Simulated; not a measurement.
# Zn2Mo2N4, PBE: a self-consistent calculation at fixed positions

Program: an electronic-structure code (development build), plane waves with its own PAW datasets. The cell is a known structure type with other elements put in, then strained and with its atoms displaced. It was generated, and needn't be a real material.

## Input

Lengths are in Å, energies in eV and positions fractional. Keys for the starting density, mixing and convergence are left out.

```yaml
crystal:
  lattice:
    - [2.881943, 0.010862, -0.006161]
    - [-1.43156, 2.476511, 0.005596]
    - [-0.022331, 0.010527, 10.392928]
  atoms:
    - { symbol: Zn, position: [0.958411, 0.003673, 0.982589] }
    - { symbol: Zn, position: [0.962323, 0.904683, 0.483676] }
    - { symbol: Mo, position: [0.28125, 0.559647, 0.754369], spin: 2, spin_axis: [0.17965, -0.1185, -0.97657] }
    - { symbol: Mo, position: [0.656583, 0.337868, 0.241345], spin: 2, spin_axis: [-0.97719, -0.15127, -0.14908] }
    - { symbol: "N", position: [0.38265, 0.679811, 0.136784] }
    - { symbol: "N", position: [0.610718, 0.252073, 0.629119] }
    - { symbol: "N", position: [0.427771, 0.723207, 0.378408] }
    - { symbol: "N", position: [0.622799, 0.359137, 0.876514] }
kpoints:
  mp_grid: { grid: [7, 7, 2], shift: [0.0, 0.5, 0.0] }
magnetization:
  noncollinear: true
  spin_orbit: false
scf:
  occupations: { method: fermi_dirac }
hamiltonian:
  pseudopotentials: { kind: paw }
  xc: pbe
basis:
  ecutwfc: 420
```

## Result

- Free energy: -18085.0427 eV per cell, -2260.6303 eV per atom (its zero depends on the PAW datasets)
- Energy extrapolated to zero smearing: -18085.0375 eV per cell
- Valence electrons: 72
- k-points at the start of the run: 50
- Spin: spinor wavefunctions, with every site's spin moment under 0.01 μB

Electrons near each atom are the smooth valence density's integral over a sphere (radii in Å: Zn 1.40, Mo 1.40, N 1.02). The spheres may overlap, only waves up to 11 Å⁻¹ are summed, and the values aren't ionic charges.

| Atom | Electrons |
|---|---|
| Zn 1 | 12.02 |
| Zn 2 | 12.25 |
| Mo 3 | 13.53 |
| Mo 4 | 13.61 |
| N 5 | 5.21 |
| N 6 | 4.99 |
| N 7 | 5.16 |
| N 8 | 5.26 |

Long-wave Fourier components of the smooth valence density, as the integral over the cell of the density times exp(-iG·r), in electrons:

| h k l | d, Å | Re | Im |
|---|---|---|---|
| 0 0 1 | 10.393 | 0.84 | -0.03 |
| 0 0 2 | 5.196 | -2.55 | 3.81 |
| 0 0 3 | 3.464 | -2.61 | 0.42 |
| 0 0 4 | 2.598 | 15.1 | 8.66 |
| 1 0 0 | 2.501 | 0.98 | 3.49 |
| 1 -1 0 | 2.484 | 6.99 | 0.33 |
| 0 1 0 | 2.482 | 1.28 | 1.48 |
| 1 0 -1 | 2.433 | -5.60 | -2.44 |
| 1 0 1 | 2.430 | 6.09 | 2.64 |
| 1 -1 -1 | 2.419 | 5.41 | 2.60 |
| 0 1 1 | 2.415 | -0.19 | -6.79 |
| 1 -1 1 | 2.413 | -3.20 | 5.06 |
| 0 1 -1 | 2.413 | -1.28 | -2.25 |
| 1 0 -2 | 2.256 | 18.2 | 1.53 |

This state isn't known to be the ground state.
